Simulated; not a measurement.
# Sn3Ho3Au3, PBE: a self-consistent calculation at fixed positions

Program: an electronic-structure code (development build), plane waves with its own PAW datasets. The cell is a slab in vacuum. It was generated, and needn't be a real material.

## Input

Lengths are in Å, energies in eV and positions fractional. Keys for the starting density, mixing and convergence are left out.

```yaml
crystal:
  lattice:
    - [4.661699, 0.0, 0.0]
    - [2.140769, -4.21321, 0.0]
    - [0.0, 0.0, 22.010443]
  atoms:
    - { symbol: Sn, position: [0.053418, 0.105362, 0.046498] }
    - { symbol: Sn, position: [0.379387, 0.35117, 0.231725] }
    - { symbol: Sn, position: [0.592483, 0.743389, 0.398023] }
    - { symbol: Ho, position: [0.706623, 0.764498, 0.139477] }
    - { symbol: Ho, position: [0.993253, 0.017696, 0.32164] }
    - { symbol: Ho, position: [0.206829, 0.385129, 0.49354] }
    - { symbol: Au, position: [0.365789, 0.433965, 0.084149] }
    - { symbol: Au, position: [0.680957, 0.735935, 0.273] }
    - { symbol: Au, position: [0.836948, 0.059247, 0.448452] }
kpoints:
  mp_grid: { grid: [4, 4, 1], shift: [0.5, 0.5, 0.0] }
magnetization:
  spin_polarized: false
scf:
  occupations: { method: fermi_dirac }
  lower_state_search: "off"
hamiltonian:
  pseudopotentials: { kind: paw }
  xc: pbe
basis:
  ecutwfc: 420
```

## Result

- Free energy: -91474.9936 eV per cell, -10163.8882 eV per atom (its zero depends on the PAW datasets)
- Energy extrapolated to zero smearing: -91473.8789 eV per cell
- Valence electrons: 162
- k-points at the start of the run: 8
- Spin: not polarised

Electrons near each atom are the smooth valence density's integral over a sphere (radii in Å: Sn 1.40, Ho 1.40, Au 1.40). The spheres may overlap, only waves up to 11 Å⁻¹ are summed, and the values aren't ionic charges.

| Atom | Electrons |
|---|---|
| Sn 1 | 12.15 |
| Sn 2 | 12.25 |
| Sn 3 | 12.40 |
| Ho 4 | 18.91 |
| Ho 5 | 19.06 |
| Ho 6 | 18.92 |
| Au 7 | 17.88 |
| Au 8 | 18.04 |
| Au 9 | 18.02 |

Long-wave Fourier components of the smooth valence density, as its integral over the cell times exp(-iG·r), in electrons:

| h k l | d, Å | Re | Im |
|---|---|---|---|
| 0 0 1 | 22.010 | -17.0 | -95.6 |
| 0 0 2 | 11.005 | 11.9 | 0.45 |
| 0 0 3 | 7.337 | -11.7 | -33.3 |
| 0 0 4 | 5.503 | 11.8 | -14.3 |
| 0 0 5 | 4.402 | -39.7 | -29.5 |
| 0 1 0 | 4.213 | 6.02 | 2.80 |
| 1 0 0 | 4.156 | 1.48 | 10.9 |
| 0 1 1 | 4.138 | 5.19 | -2.98 |
| 0 1 -1 | 4.138 | -27.1 | 11.9 |
| 1 0 1 | 4.084 | 5.14 | 0.35 |
| 1 0 -1 | 4.084 | -32.4 | -13.3 |
| 1 1 0 | 4.000 | -10.6 | 12.9 |
| 1 1 1 | 3.936 | 2.31 | 2.03 |
| 1 1 -1 | 3.936 | -1.85 | -12.8 |

This state isn't known to be the ground state.
